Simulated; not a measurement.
# TmSi2Ni2, PBE +U with spin-orbit coupling: a self-consistent calculation at fixed positions

Program: an electronic-structure code (development build), plane waves with its own PAW datasets. The cell is a known structure type with other elements put in, at an estimated volume. It was generated, and needn't be a real material.

## Input

Lengths are in Å, energies in eV and positions fractional. Keys for the starting density, mixing and convergence are left out.

```yaml
crystal:
  lattice:
    - [0.0, 3.997583, 0.0]
    - [3.997583, 0.0, 0.0]
    - [1.998791, 1.998791, -4.568749]
  atoms:
    - { symbol: Tm, position: [0.0, 0.0, 0.0] }
    - { symbol: Si, position: [0.375, 0.375, 0.25] }
    - { symbol: Si, position: [0.625, 0.625, 0.75] }
    - { symbol: Ni, position: [0.75, 0.25, 0.5] }
    - { symbol: Ni, position: [0.25, 0.75, 0.5] }
kpoints:
  mp_grid: { grid: [5, 5, 4], shift: [0.5, 0.5, 0.0] }
magnetization:
  noncollinear: true
  spin_orbit: true
scf:
  occupations: { method: cold, width: 0.1845 }
hamiltonian:
  pseudopotentials: { kind: paw_fr }
  xc: pbe
  hubbard:
    projectors: all-electron-ortho-atomic
    sites: [{ species: Ni, l: d, u: 6.12, j: 0.45 }]
    double_counting: amf
basis:
  ecutwfc: 420
```

## Result

- Free energy: -25881.8526 eV per cell, -5176.3705 eV per atom (its zero depends on the PAW datasets)
- Energy extrapolated to zero smearing: -25881.8492 eV per cell
- Valence electrons: 67
- k-points at the start of the run: 33
- Spin: spinor wavefunctions, with every site's spin moment under 0.01 μB

Electrons near each atom are the smooth valence density's integral over a sphere (radii in Å: Tm 1.40, Si 1.40, Ni 1.38). The spheres may overlap, only waves up to 11 Å⁻¹ are summed, and the values aren't ionic charges.

| Atom | Electrons |
|---|---|
| Tm 1 | 20.91 |
| Si 2 | 3.83 |
| Si 3 | 3.83 |
| Ni 4 | 18.04 |
| Ni 5 | 18.04 |

Eigenvalues of the Hubbard occupation matrices (spin and orbital together):

- Ni 4 3d: 0.87 0.87 0.88 0.88 0.88 0.88 0.90 0.90 0.91 0.91
- Ni 5 3d: 0.87 0.87 0.88 0.88 0.88 0.88 0.90 0.90 0.91 0.91

Long-wave Fourier components of the smooth valence density, as its integral over the cell times exp(-iG·r), in electrons:

| h k l | d, Å | Re | Im |
|---|---|---|---|
| 0 0 1 | 4.569 | -12.6 | 0.00 |
| 0 1 1 | 3.662 | 15.0 | 0.00 |
| 1 0 1 | 3.662 | 15.0 | 0.00 |
| 0 1 0 | 3.662 | 15.0 | 0.00 |
| 1 0 0 | 3.662 | 15.0 | 0.00 |
| 1 1 1 | 2.827 | -9.50 | 0.00 |
| 1 -1 0 | 2.827 | -9.50 | 0.00 |
| 0 1 2 | 2.423 | 14.3 | 0.00 |
| 0 1 -1 | 2.423 | 14.3 | 0.00 |
| 1 0 2 | 2.423 | 14.3 | 0.00 |
| 1 0 -1 | 2.423 | 14.3 | 0.00 |
| 1 1 0 | 2.404 | 37.6 | 0.00 |
| 1 -1 1 | 2.404 | 37.6 | 0.00 |
| 1 -1 -1 | 2.404 | 37.6 | 0.00 |

This state isn't known to be the ground state. An open f shell has many self-consistent states, and a run often ends in a higher one.
